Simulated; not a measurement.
# Ba2F2Zn2Ge2, PBE: a self-consistent calculation at fixed positions

Program: an electronic-structure code (development build), plane waves with its own PAW datasets. The cell is a known structure type with other elements put in, then strained and with its atoms displaced. It was generated, and needn't be a real material.

## Input

Lengths are in Å, energies in eV and positions fractional. Keys for the starting density, mixing and convergence are left out.

```yaml
crystal:
  lattice:
    - [4.266096, -0.062709, -0.028866]
    - [-0.062709, 4.350209, -0.035797]
    - [-0.063599, -0.07887, 9.566539]
  atoms:
    - { symbol: Ba, position: [0.767643, 0.744904, 0.363948] }
    - { symbol: Ba, position: [0.272466, 0.247501, 0.644042] }
    - { symbol: F, position: [0.243014, 0.7568, 0.508059] }
    - { symbol: F, position: [0.724918, 0.245698, 0.490483] }
    - { symbol: Zn, position: [0.218195, 0.753774, 0.006535] }
    - { symbol: Zn, position: [0.773434, 0.257706, 0.004676] }
    - { symbol: Ge, position: [0.234004, 0.268838, 0.189655] }
    - { symbol: Ge, position: [0.762972, 0.740574, 0.843777] }
kpoints:
  mp_grid: { grid: [4, 4, 2], shift: [0.0, 0.0, 0.0] }
magnetization:
  spin_polarized: false
scf:
  occupations: { method: methfessel_paxton, width: 0.0319 }
  lower_state_search: "off"
hamiltonian:
  pseudopotentials: { kind: paw }
  xc: pbe
basis:
  ecutwfc: 420
```

## Result

- Free energy: -28750.4036 eV per cell, -3593.8004 eV per atom (its zero depends on the PAW datasets)
- Energy extrapolated to zero smearing: -28750.4034 eV per cell
- Valence electrons: 86
- k-points at the start of the run: 20
- Spin: not polarised

Electrons near each atom are the smooth valence density's integral over a sphere (radii in Å: Ba 1.40, F 0.96, Zn 1.40, Ge 1.40). The spheres may overlap, only waves up to 11 Å⁻¹ are summed, and the values aren't ionic charges.

| Atom | Electrons |
|---|---|
| Ba 1 | 7.42 |
| Ba 2 | 7.42 |
| F 3 | 6.74 |
| F 4 | 6.74 |
| Zn 5 | 11.13 |
| Zn 6 | 11.14 |
| Ge 7 | 12.76 |
| Ge 8 | 12.86 |

Long-wave Fourier components of the smooth valence density, as its integral over the cell times exp(-iG·r), in electrons:

| h k l | d, Å | Re | Im |
|---|---|---|---|
| 0 0 1 | 9.565 | 10.6 | -1.92 |
| 0 0 2 | 4.782 | 17.5 | 1.65 |
| 0 1 0 | 4.348 | -1.95 | 0.10 |
| 1 0 0 | 4.264 | 4.58 | 0.09 |
| 0 1 -1 | 3.984 | 10.7 | 1.01 |
| 0 1 1 | 3.934 | -13.6 | 2.74 |
| 1 0 -1 | 3.915 | 16.0 | 3.33 |
| 1 0 1 | 3.875 | -6.09 | 0.69 |
| 0 1 -2 | 3.244 | 23.7 | 3.71 |
| 1 0 -2 | 3.205 | 26.5 | 3.12 |
| 0 1 2 | 3.191 | -20.8 | 3.83 |
| 0 0 3 | 3.188 | -6.15 | 3.65 |
| 1 0 2 | 3.161 | -23.3 | 4.41 |
| 1 -1 0 | 3.090 | -1.50 | -2.59 |

This state isn't known to be the ground state.
